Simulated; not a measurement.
# PbIr2Si2, PBE: a self-consistent calculation at fixed positions

Program: an electronic-structure code (development build), plane waves with its own PAW datasets. The cell is a known structure type with other elements put in, then strained and with its atoms displaced. It was generated, and needn't be a real material.

## Input

Lengths are in Å, energies in eV and positions fractional. Keys for the starting density, mixing and convergence are left out.

```yaml
crystal:
  lattice:
    - [-0.007539, 4.09076, 0.028918]
    - [4.08844, -0.007539, 0.022452]
    - [2.012995, 2.006249, -5.000521]
  atoms:
    - { symbol: Pb, position: [0.003177, 0.017964, 0.003063] }
    - { symbol: Ir, position: [0.73444, 0.245561, 0.497932] }
    - { symbol: Ir, position: [0.255423, 0.74772, 0.505955] }
    - { symbol: Si, position: [0.368347, 0.369293, 0.257501] }
    - { symbol: Si, position: [0.634371, 0.628939, 0.757004] }
kpoints:
  mp_grid: { grid: [5, 5, 4], shift: [0.0, 0.0, 0.0] }
magnetization:
  spin_polarized: false
scf:
  occupations: { method: fermi_dirac }
  lower_state_search: "off"
hamiltonian:
  pseudopotentials: { kind: paw }
  xc: pbe
basis:
  ecutwfc: 420
```

## Result

- Free energy: -37050.1762 eV per cell, -7410.0352 eV per atom (its zero depends on the PAW datasets)
- Energy extrapolated to zero smearing: -37050.1452 eV per cell
- Valence electrons: 56
- k-points at the start of the run: 51
- Spin: not polarised

Electrons near each atom are the smooth valence density's integral over a sphere (radii in Å: Pb 1.40, Ir 1.40, Si 1.40). The spheres may overlap, only waves up to 11 Å⁻¹ are summed, and the values aren't ionic charges.

| Atom | Electrons |
|---|---|
| Pb 1 | 12.00 |
| Ir 2 | 16.27 |
| Ir 3 | 16.26 |
| Si 4 | 4.03 |
| Si 5 | 3.92 |

Long-wave Fourier components of the smooth valence density, as its integral over the cell times exp(-iG·r), in electrons:

| h k l | d, Å | Re | Im |
|---|---|---|---|
| 0 0 1 | 5.026 | -17.0 | 0.13 |
| 1 0 0 | 3.808 | 5.17 | -0.21 |
| 0 1 0 | 3.802 | 6.82 | -1.04 |
| 0 1 1 | 3.772 | 5.69 | -1.10 |
| 1 0 1 | 3.770 | 8.69 | -0.17 |
| 1 -1 0 | 2.897 | -10.1 | 0.42 |
| 1 1 1 | 2.886 | -10.1 | -1.97 |
| 1 0 -1 | 2.610 | 8.06 | 0.05 |
| 0 1 -1 | 2.605 | 7.62 | -0.54 |
| 0 1 2 | 2.578 | 8.05 | -1.02 |
| 1 0 2 | 2.574 | 5.15 | -0.47 |
| 1 1 0 | 2.522 | 22.2 | 0.08 |
| 0 0 2 | 2.513 | 21.1 | -0.52 |
| 1 -1 -1 | 2.512 | 22.2 | 1.05 |

This state isn't known to be the ground state.
